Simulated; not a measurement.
# Se2VSc, PBE with spin-orbit coupling: a self-consistent calculation at fixed positions

Program: an electronic-structure code (development build), plane waves with its own PAW datasets. The cell is a known structure type with other elements put in, then strained and with its atoms displaced. It was generated, and needn't be a real material.

## Input

Lengths are in Å, energies in eV and positions fractional. Keys for the starting density, mixing and convergence are left out.

```yaml
crystal:
  lattice:
    - [2.014975, 3.445897, 0.023753]
    - [-1.986023, 3.429182, 0.005109]
    - [0.030453, 0.027218, 6.388483]
  atoms:
    - { symbol: Se, position: [0.323917, 0.372353, 0.784797] }
    - { symbol: Se, position: [0.628774, 0.657252, 0.264617] }
    - { symbol: V, position: [0.366952, 0.315804, 0.369627], spin: 2, spin_axis: [0.00477, 0.00426, 0.99998] }
    - { symbol: Sc, position: [0.041103, 0.980745, 0.96822] }
kpoints:
  mp_grid: { grid: [5, 5, 3], shift: [0.0, 0.5, 0.5] }
magnetization:
  noncollinear: true
  spin_orbit: true
scf:
  occupations: { method: fermi_dirac }
hamiltonian:
  pseudopotentials: { kind: paw_fr }
  xc: pbe
basis:
  ecutwfc: 420
```

## Result

- Free energy: -15989.6359 eV per cell, -3997.4090 eV per atom (its zero depends on the PAW datasets)
- Energy extrapolated to zero smearing: -15989.5816 eV per cell
- Valence electrons: 56
- k-points at the start of the run: 75
- Spin: spinor wavefunctions
- Total spin moment of the cell: about (0.0, 0.0, 2.6) μB

Electrons near each atom are the smooth valence density's integral over a sphere (radii in Å: Se 1.40, V 1.40, Sc 1.40). The spheres may overlap, only waves up to 11 Å⁻¹ are summed, and the values aren't ionic charges. The spin moments are the program's own, under a smooth weight round each atom that overlaps its neighbours', so an atom can show some of a neighbour's spin and they needn't add up to the total.

| Atom | Electrons | Spin moment (x, y, z), μB |
|---|---|---|
| Se 1 | 15.24 | 0.00, 0.00, 0.01 |
| Se 2 | 15.42 | 0.00, 0.00, 0.07 |
| V 3 | 12.33 | 0.01, 0.01, 1.86 |
| Sc 4 | 9.64 | 0.00, 0.00, 0.09 |

Long-wave Fourier components of the smooth valence density, as its integral over the cell times exp(-iG·r), in electrons:

| h k l | d, Å | Re | Im |
|---|---|---|---|
| 0 0 1 | 6.388 | 3.16 | -6.81 |
| 1 0 0 | 3.470 | -12.9 | -10.7 |
| 0 1 0 | 3.445 | -11.5 | -6.16 |
| 1 1 0 | 3.437 | -3.36 | 7.04 |
| 0 0 2 | 3.194 | -16.0 | 18.2 |
| 1 0 1 | 3.065 | 22.9 | 7.93 |
| 1 1 1 | 3.038 | -7.04 | -0.19 |
| 0 1 -1 | 3.037 | -3.64 | 1.16 |
| 1 0 -1 | 3.034 | -3.72 | -8.39 |
| 0 1 1 | 3.028 | 18.3 | 5.70 |
| 1 1 -1 | 3.016 | 22.8 | -5.46 |
| 1 0 2 | 2.365 | 22.6 | -5.55 |
| 1 1 2 | 2.350 | 1.45 | -2.62 |
| 0 1 -2 | 2.347 | 7.96 | 3.86 |

This state isn't known to be the ground state.
